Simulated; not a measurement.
# OsO4H4, a composed functional: a self-consistent calculation at fixed positions

Program: an electronic-structure code (development build), plane waves with its own PAW datasets. The system is an isolated atom, molecule or cluster in a periodic box.

## Input

Lengths are in Å, energies in eV and positions fractional. Keys for the starting density, mixing and convergence are left out.

```yaml
crystal:
  lattice:
    - [13.958561, 0.0, 0.0]
    - [0.0, 13.958561, 0.0]
    - [0.0, 0.0, 13.958561]
  atoms:
    - { symbol: Os, position: [0.5, 0.5, 0.5], spin: 2 }
    - { symbol: O, position: [0.585652292, 0.585652292, 0.585652292] }
    - { symbol: H, position: [0.5768731, 0.5768731, 0.654085609] }
    - { symbol: O, position: [0.585652292, 0.414347708, 0.414347708] }
    - { symbol: H, position: [0.628348106, 0.371651894, 0.448864403] }
    - { symbol: O, position: [0.414347708, 0.585652292, 0.414347708] }
    - { symbol: H, position: [0.371651894, 0.628348106, 0.448864403] }
    - { symbol: O, position: [0.414347708, 0.414347708, 0.585652292] }
    - { symbol: H, position: [0.4231269, 0.4231269, 0.654085609] }
kpoints:
  mp_grid: { grid: [1, 1, 1], shift: [0.0, 0.0, 0.0] }
magnetization:
  spin_polarized: true
scf:
  occupations: { method: fermi_dirac }
hamiltonian:
  pseudopotentials: { kind: paw }
  xc:
    exchange: { pbe: { weight: 1.0, kappa: 0.606, mu: 0.2463 } }
    correlation: { pbe: { weight: 1.0, beta: 0.0811 } }
basis:
  ecutwfc: 420
```

## Result

- Free energy: -13732.2312 eV per cell, -1525.8035 eV per atom (its zero depends on the PAW datasets)
- Energy extrapolated to zero smearing: -13732.1659 eV per cell
- Valence electrons: 44
- k-points at the start of the run: 1
- Spin: collinear, with every site's spin moment under 0.01 μB

Electrons near each atom are the smooth valence density's integral over a sphere (radii in Å: Os 1.40, O 0.95, H 0.66). The spheres may overlap, only waves up to 11 Å⁻¹ are summed, and the values aren't ionic charges.

| Atom | Electrons |
|---|---|
| Os 1 | 14.51 |
| O 2 | 5.72 |
| H 3 | 1.04 |
| O 4 | 5.72 |
| H 5 | 1.03 |
| O 6 | 5.72 |
| H 7 | 1.03 |
| O 8 | 5.72 |
| H 9 | 1.04 |

Long-wave Fourier components of the smooth valence density, as its integral over the cell times exp(-iG·r), in electrons:

| h k l | d, Å | Re | Im |
|---|---|---|---|
| 0 0 1 | 13.959 | -38.8 | 0.76 |
| 0 1 0 | 13.959 | -38.9 | 0.00 |
| 1 0 0 | 13.959 | -38.9 | 0.00 |
| 0 1 1 | 9.870 | 34.4 | -0.74 |
| 0 1 -1 | 9.870 | 34.4 | 0.74 |
| 1 0 1 | 9.870 | 34.4 | -0.74 |
| 1 0 -1 | 9.870 | 34.4 | 0.74 |
| 1 1 0 | 9.870 | 34.9 | 0.00 |
| 1 -1 0 | 9.870 | 34.2 | 0.00 |
| 1 1 1 | 8.059 | -31.2 | -3.05 |
| 1 1 -1 | 8.059 | -31.2 | 3.05 |
| 1 -1 1 | 8.059 | -30.3 | 4.46 |
| 1 -1 -1 | 8.059 | -30.3 | -4.46 |
| 0 0 2 | 6.979 | 25.7 | -0.61 |

This state isn't known to be the ground state.
